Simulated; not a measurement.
# CaSn3, a composed functional: a self-consistent calculation at fixed positions

Program: an electronic-structure code (development build), plane waves with its own PAW datasets. The cell matches entry 5910066 of the Crystallography Open Database, at 0.972 times its volume per atom.

## Input

Lengths are in Å, energies in eV and positions fractional. Keys for the starting density, mixing and convergence are left out.

```yaml
crystal:
  lattice:
    - [4.686903, 0.0, 0.0]
    - [0.0, 4.686903, 0.0]
    - [0.0, 0.0, 4.686903]
  atoms:
    - { symbol: Ca, position: [0.0, 0.0, 0.0] }
    - { symbol: Sn, position: [0.0, 0.5, 0.5] }
    - { symbol: Sn, position: [0.5, 0.0, 0.5] }
    - { symbol: Sn, position: [0.5, 0.5, 0.0] }
kpoints:
  mp_grid: { grid: [4, 4, 4], shift: [0.0, 0.0, 0.0] }
magnetization:
  spin_polarized: false
scf:
  occupations: { method: gaussian, width: 0.0162 }
  lower_state_search: "off"
hamiltonian:
  pseudopotentials: { kind: paw }
  xc:
    exchange: { pbe: { weight: 1.0, kappa: 0.562, mu: 0.233 } }
    correlation: { pbe: { weight: 1.0, beta: 0.0423 } }
basis:
  ecutwfc: 420
```

## Result

- Free energy: -19940.5112 eV per cell, -4985.1278 eV per atom (its zero depends on the PAW datasets)
- Energy extrapolated to zero smearing: -19940.5108 eV per cell
- Valence electrons: 52
- k-points at the start of the run: 10
- Spin: not polarised

Electrons near each atom are the smooth valence density's integral over a sphere (radii in Å: Ca 1.40, Sn 1.40). The spheres may overlap, only waves up to 11 Å⁻¹ are summed, and the values aren't ionic charges.

| Atom | Electrons |
|---|---|
| Ca 1 | 8.52 |
| Sn 2 | 12.23 |
| Sn 3 | 12.23 |
| Sn 4 | 12.23 |

Long-wave Fourier components of the smooth valence density, as its integral over the cell times exp(-iG·r), in electrons:

| h k l | d, Å | Re | Im |
|---|---|---|---|
| 0 0 1 | 4.687 | -3.37 | 0.00 |
| 0 1 0 | 4.687 | -3.37 | 0.00 |
| 1 0 0 | 4.687 | -3.37 | 0.00 |
| 0 1 1 | 3.314 | -2.83 | 0.00 |
| 0 1 -1 | 3.314 | -2.83 | 0.00 |
| 1 0 1 | 3.314 | -2.83 | 0.00 |
| 1 0 -1 | 3.314 | -2.83 | 0.00 |
| 1 1 0 | 3.314 | -2.83 | 0.00 |
| 1 -1 0 | 3.314 | -2.83 | 0.00 |
| 1 1 1 | 2.706 | 27.3 | 0.00 |
| 1 1 -1 | 2.706 | 27.3 | 0.00 |
| 1 -1 1 | 2.706 | 27.3 | 0.00 |
| 1 -1 -1 | 2.706 | 27.3 | 0.00 |
| 0 0 2 | 2.344 | 23.4 | 0.00 |

This state isn't known to be the ground state.
